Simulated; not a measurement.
# Ag, a composed functional: a self-consistent calculation at fixed positions

Program: an electronic-structure code (development build), plane waves with its own PAW datasets. The system is an isolated atom, molecule or cluster in a periodic box.

## Input

Lengths are in Å, energies in eV and positions fractional. Keys for the starting density, mixing and convergence are left out.

```yaml
crystal:
  lattice:
    - [9.824757, 0.0, 0.0]
    - [0.0, 9.839103, 0.0]
    - [0.0, 0.0, 9.621671]
  atoms:
    - { symbol: Ag, position: [0.5, 0.5, 0.5], spin: 0.45 }
kpoints:
  mp_grid: { grid: [1, 1, 1], shift: [0.0, 0.0, 0.0] }
magnetization:
  spin_polarized: true
scf:
  occupations: { method: gaussian, width: 0.0272 }
  lower_state_search: "off"
hamiltonian:
  pseudopotentials: { kind: paw }
  xc: { exchange: r2scan, correlation: pbe }
basis:
  ecutwfc: 500
```

## Result

- Free energy: -7600.5215 eV per cell, -7600.5215 eV per atom (its zero depends on the PAW datasets)
- Valence electrons: 19
- Spin: collinear
- Total spin moment of the cell: about 1.0 μB

Electrons near each atom are the smooth valence density's integral over a sphere (radii in Å: Ag 1.40). The spheres may overlap, only waves up to 11 Å⁻¹ are summed, and the values aren't ionic charges. The spin moments are the program's own, from other spheres that don't overlap.

| Atom | Electrons | Spin moment, μB |
|---|---|---|
| Ag 1 | 17.82 | 1.00 |

Long-wave Fourier components of the smooth valence density, as its integral over the cell times exp(-iG·r), in electrons:

| h k l | d, Å | Re | Im |
|---|---|---|---|
| 0 1 0 | 9.839 | -18.2 | 0.00 |
| 1 0 0 | 9.825 | -18.2 | 0.00 |
| 0 0 1 | 9.622 | -18.1 | 0.00 |
| 1 1 0 | 6.952 | 17.4 | 0.00 |
| 1 -1 0 | 6.952 | 17.4 | 0.00 |
| 0 1 1 | 6.879 | 17.4 | 0.00 |
| 0 1 -1 | 6.879 | 17.4 | 0.00 |
| 1 0 1 | 6.874 | 17.4 | 0.00 |
| 1 0 -1 | 6.874 | 17.4 | 0.00 |
| 1 1 1 | 5.635 | -16.7 | 0.00 |
| 1 1 -1 | 5.635 | -16.7 | 0.00 |
| 1 -1 1 | 5.635 | -16.7 | 0.00 |
| 1 -1 -1 | 5.635 | -16.7 | 0.00 |
| 0 2 0 | 4.920 | 16.1 | 0.00 |

This state isn't known to be the ground state.
